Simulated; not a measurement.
# LaCu5, PBE: a self-consistent calculation at fixed positions

Program: an electronic-structure code (development build), plane waves with its own PAW datasets. The cell is a known structure type with other elements put in, then strained and with its atoms displaced. It was generated, and needn't be a real material.

## Input

Lengths are in Å, energies in eV and positions fractional. Keys for the starting density, mixing and convergence are left out.

```yaml
crystal:
  lattice:
    - [-0.103427, 3.256295, 3.222199]
    - [3.275729, -0.055086, 3.173859]
    - [3.447542, 3.379767, -0.226899]
  atoms:
    - { symbol: La, position: [0.005808, 0.992286, 0.997793] }
    - { symbol: Cu, position: [0.617057, 0.628407, 0.621038] }
    - { symbol: Cu, position: [0.136332, 0.620967, 0.60873] }
    - { symbol: Cu, position: [0.613474, 0.633546, 0.117428] }
    - { symbol: Cu, position: [0.626485, 0.119434, 0.622392] }
    - { symbol: Cu, position: [0.257942, 0.245123, 0.247814] }
kpoints:
  mp_grid: { grid: [5, 5, 5], shift: [0.0, 0.0, 0.5] }
magnetization:
  spin_polarized: false
scf:
  occupations: { method: fermi_dirac }
  lower_state_search: "off"
hamiltonian:
  pseudopotentials: { kind: paw }
  xc: pbe
basis:
  ecutwfc: 420
```

## Result

- Free energy: -39374.7004 eV per cell, -6562.4501 eV per atom (its zero depends on the PAW datasets)
- Energy extrapolated to zero smearing: -39374.6638 eV per cell
- Valence electrons: 106
- k-points at the start of the run: 63
- Spin: not polarised

Electrons near each atom are the smooth valence density's integral over a sphere (radii in Å: La 1.40, Cu 1.40). The spheres may overlap, only waves up to 11 Å⁻¹ are summed, and the values aren't ionic charges.

| Atom | Electrons |
|---|---|
| La 1 | 8.63 |
| Cu 2 | 19.21 |
| Cu 3 | 19.15 |
| Cu 4 | 19.09 |
| Cu 5 | 19.17 |
| Cu 6 | 18.68 |

Long-wave Fourier components of the smooth valence density, as its integral over the cell times exp(-iG·r), in electrons:

| h k l | d, Å | Re | Im |
|---|---|---|---|
| 0 0 1 | 4.076 | -17.7 | 5.69 |
| 1 0 0 | 3.880 | -19.7 | 4.34 |
| 0 1 0 | 3.810 | -15.4 | 7.84 |
| 1 1 1 | 3.723 | -15.5 | -7.62 |
| 0 1 1 | 3.404 | -9.09 | -0.28 |
| 1 0 1 | 3.342 | -11.5 | 0.36 |
| 1 1 0 | 3.300 | -9.44 | 0.34 |
| 1 0 -1 | 2.471 | 16.0 | 0.97 |
| 0 1 -1 | 2.412 | 15.5 | -0.22 |
| 1 1 2 | 2.405 | 15.4 | 0.52 |
| 1 -1 0 | 2.365 | 15.1 | 3.10 |
| 2 1 1 | 2.289 | 14.6 | 0.33 |
| 1 2 1 | 2.279 | 14.7 | 0.28 |
| 0 1 2 | 2.113 | 15.6 | 30.3 |

This state isn't known to be the ground state.
